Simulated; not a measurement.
# SbBa2O6W, PBE: a self-consistent calculation at fixed positions

Program: an electronic-structure code (development build), plane waves with its own PAW datasets. The cell is a known structure type with other elements put in, then strained and with its atoms displaced. It was generated, and needn't be a real material.

## Input

Lengths are in Å, energies in eV and positions fractional. Keys for the starting density, mixing and convergence are left out.

```yaml
crystal:
  lattice:
    - [0.091548, 4.290571, 4.038537]
    - [4.022667, 0.071355, 4.058729]
    - [4.028562, 4.316658, 0.06546]
  atoms:
    - { symbol: Sb, position: [0.99738, 0.997903, 0.01061] }
    - { symbol: Ba, position: [0.269388, 0.230789, 0.243997] }
    - { symbol: Ba, position: [0.745313, 0.733749, 0.761932] }
    - { symbol: O, position: [0.751273, 0.237098, 0.230919] }
    - { symbol: O, position: [0.222948, 0.764761, 0.224559] }
    - { symbol: O, position: [0.227937, 0.755886, 0.776982] }
    - { symbol: O, position: [0.758857, 0.242193, 0.761674] }
    - { symbol: O, position: [0.2265, 0.229705, 0.762944] }
    - { symbol: O, position: [0.764395, 0.748348, 0.234958] }
    - { symbol: W, position: [0.493416, 0.511162, 0.507481] }
kpoints:
  mp_grid: { grid: [4, 4, 4], shift: [0.5, 0.5, 0.5] }
magnetization:
  spin_polarized: false
scf:
  occupations: { method: fermi_dirac }
  lower_state_search: "off"
hamiltonian:
  pseudopotentials: { kind: paw }
  xc: pbe
basis:
  ecutwfc: 420
```

## Result

- Free energy: -32175.3113 eV per cell, -3217.5311 eV per atom (its zero depends on the PAW datasets)
- Energy extrapolated to zero smearing: -32175.1870 eV per cell
- Valence electrons: 85
- k-points at the start of the run: 32
- Spin: not polarised

Electrons near each atom are the smooth valence density's integral over a sphere (radii in Å: Sb 1.40, Ba 1.40, O 0.95, W 1.40). The spheres may overlap, only waves up to 11 Å⁻¹ are summed, and the values aren't ionic charges.

| Atom | Electrons |
|---|---|
| Sb 1 | 14.74 |
| Ba 2 | 7.44 |
| Ba 3 | 7.43 |
| O 4 | 5.82 |
| O 5 | 5.78 |
| O 6 | 5.81 |
| O 7 | 5.69 |
| O 8 | 5.80 |
| O 9 | 5.79 |
| W 10 | 12.44 |

Long-wave Fourier components of the smooth valence density, as its integral over the cell times exp(-iG·r), in electrons:

| h k l | d, Å | Re | Im |
|---|---|---|---|
| 1 1 1 | 4.802 | 5.31 | 0.69 |
| 0 0 1 | 4.697 | 5.53 | -0.25 |
| 0 1 0 | 4.695 | 3.25 | 0.90 |
| 1 0 0 | 4.658 | 3.45 | -0.05 |
| 1 0 1 | 4.267 | 20.2 | -0.10 |
| 1 1 0 | 4.015 | 20.0 | -0.38 |
| 0 1 1 | 3.978 | 20.0 | -1.62 |
| 1 1 2 | 2.945 | 14.0 | -2.01 |
| 2 1 1 | 2.940 | 14.0 | -1.64 |
| 0 1 -1 | 2.909 | 13.2 | 1.79 |
| 1 -1 0 | 2.876 | 12.9 | -1.60 |
| 1 2 1 | 2.857 | 13.0 | -2.00 |
| 1 0 -1 | 2.796 | 12.6 | 0.30 |
| 2 1 2 | 2.571 | 1.03 | -0.44 |

This state isn't known to be the ground state.
